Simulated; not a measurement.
# Mn4Bi4, PBE: a self-consistent calculation at fixed positions

Program: an electronic-structure code (development build), plane waves with its own PAW datasets. The cell is a slab in vacuum. It was generated, and needn't be a real material.

## Input

Lengths are in Å, energies in eV and positions fractional. Keys for the starting density, mixing and convergence are left out.

```yaml
crystal:
  lattice:
    - [6.142905, 0.0, 0.0]
    - [-0.073823, 4.248952, 0.0]
    - [0.0, 0.0, 21.598218]
  atoms:
    - { symbol: Mn, position: [0.008283, 0.639991, 0.138799], spin: 4.5 }
    - { symbol: Mn, position: [0.954232, 0.084209, 0.300537], spin: -4.5 }
    - { symbol: Mn, position: [0.486128, 0.612765, 0.140764], spin: -4.5 }
    - { symbol: Mn, position: [0.451504, 0.168678, 0.309078], spin: 4.5 }
    - { symbol: Bi, position: [0.255523, 0.110103, 0.075881] }
    - { symbol: Bi, position: [0.221079, 0.68759, 0.251296] }
    - { symbol: Bi, position: [0.73427, 0.452288, 0.026297] }
    - { symbol: Bi, position: [0.704101, 0.106734, 0.189635] }
kpoints:
  mp_grid: { grid: [3, 4, 1], shift: [0.5, 0.0, 0.0] }
magnetization:
  spin_polarized: true
scf:
  occupations: { method: fermi_dirac }
hamiltonian:
  pseudopotentials: { kind: paw }
  xc: pbe
basis:
  ecutwfc: 420
```

## Result

- Free energy: -65175.8182 eV per cell, -8146.9773 eV per atom (its zero depends on the PAW datasets)
- Energy extrapolated to zero smearing: -65175.7231 eV per cell
- Valence electrons: 120
- k-points at the start of the run: 7
- Spin: collinear
- Total spin moment of the cell: about 0.4 μB

Electrons near each atom are the smooth valence density's integral over a sphere (radii in Å: Mn 1.40, Bi 1.40). The spheres may overlap, only waves up to 11 Å⁻¹ are summed, and the values aren't ionic charges. The spin moments are the program's own, from other spheres that don't overlap.

| Atom | Electrons | Spin moment, μB |
|---|---|---|
| Mn 1 | 14.03 | 3.70 |
| Mn 2 | 13.93 | -3.98 |
| Mn 3 | 14.19 | -3.37 |
| Mn 4 | 13.85 | 4.14 |
| Bi 5 | 12.82 | -0.01 |
| Bi 6 | 13.02 | 0.00 |
| Bi 7 | 12.70 | 0.00 |
| Bi 8 | 12.94 | 0.01 |

Long-wave Fourier components of the smooth valence density, as its integral over the cell times exp(-iG·r), in electrons:

| h k l | d, Å | Re | Im |
|---|---|---|---|
| 0 0 1 | 21.598 | 42.0 | -88.6 |
| 0 0 2 | 10.799 | -30.5 | -35.8 |
| 0 0 3 | 7.199 | 1.18 | 0.14 |
| 1 0 0 | 6.142 | -2.89 | -2.50 |
| 1 0 1 | 5.908 | -8.58 | 5.94 |
| 1 0 -1 | 5.908 | 4.23 | 3.49 |
| 0 0 4 | 5.400 | -1.23 | -23.1 |
| 1 0 2 | 5.339 | -0.79 | 10.1 |
| 1 0 -2 | 5.339 | -2.48 | 5.97 |
| 1 0 3 | 4.673 | 0.74 | 2.13 |
| 1 0 -3 | 4.673 | 1.67 | -3.60 |
| 0 0 5 | 4.320 | -22.7 | 4.34 |
| 0 1 0 | 4.249 | 1.68 | -5.96 |
| 0 1 1 | 4.169 | -18.0 | -2.73 |

This state isn't known to be the ground state.
